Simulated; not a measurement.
# Ag2Yb2, r2SCAN: a self-consistent calculation at fixed positions

Program: an electronic-structure code (development build), plane waves with its own PAW datasets. The cell matches entry 2310067 of the Crystallography Open Database, at 1.006 times its volume per atom.

## Input

Lengths are in Å, energies in eV and positions fractional. Keys for the starting density, mixing and convergence are left out.

```yaml
crystal:
  lattice:
    - [7.37172811, 0.0, 0.0]
    - [0.0, 3.68586405, 0.0]
    - [0.0, 0.0, 3.68586405]
  atoms:
    - { symbol: Ag, position: [0.0, 0.0, 0.0] }
    - { symbol: Ag, position: [0.5, 0.0, 0.0] }
    - { symbol: Yb, position: [0.25, 0.5, 0.5] }
    - { symbol: Yb, position: [0.75, 0.5, 0.5] }
kpoints:
  mp_grid: { grid: [3, 5, 5], shift: [0.5, 0.5, 0.5] }
magnetization:
  spin_polarized: true
scf:
  occupations: { method: fermi_dirac }
hamiltonian:
  pseudopotentials: { kind: paw }
  xc: r2scan
basis:
  ecutwfc: 500
```

## Result

- Free energy: -42821.0246 eV per cell, -10705.2562 eV per atom (its zero depends on the PAW datasets)
- Energy extrapolated to zero smearing: -42820.9162 eV per cell
- Valence electrons: 86
- k-points at the start of the run: 12
- Spin: collinear, with every site's spin moment under 0.01 μB

Electrons near each atom are the smooth valence density's integral over a sphere (radii in Å: Ag 1.40, Yb 1.40). The spheres may overlap, only waves up to 11 Å⁻¹ are summed, and the values aren't ionic charges.

| Atom | Electrons |
|---|---|
| Ag 1 | 18.08 |
| Ag 2 | 18.08 |
| Yb 3 | 21.98 |
| Yb 4 | 21.98 |

Long-wave Fourier components of the smooth valence density, as its integral over the cell times exp(-iG·r), in electrons:

| h k l | d, Å | Re | Im |
|---|---|---|---|
| 2 0 0 | 3.686 | -7.72 | 0.00 |
| 0 0 1 | 3.686 | -7.70 | 0.00 |
| 0 1 0 | 3.686 | -7.70 | 0.00 |
| 2 0 1 | 2.606 | 52.5 | 0.00 |
| 2 0 -1 | 2.606 | 52.5 | 0.00 |
| 2 1 0 | 2.606 | 52.5 | 0.00 |
| 2 -1 0 | 2.606 | 52.5 | 0.00 |
| 0 1 1 | 2.606 | 52.5 | 0.00 |
| 0 1 -1 | 2.606 | 52.5 | 0.00 |
| 2 1 1 | 2.128 | -7.64 | 0.00 |
| 2 1 -1 | 2.128 | -7.64 | 0.00 |
| 2 -1 1 | 2.128 | -7.64 | 0.00 |
| 2 -1 -1 | 2.128 | -7.64 | 0.00 |
| 4 0 0 | 1.843 | 36.6 | 0.00 |

This state isn't known to be the ground state.
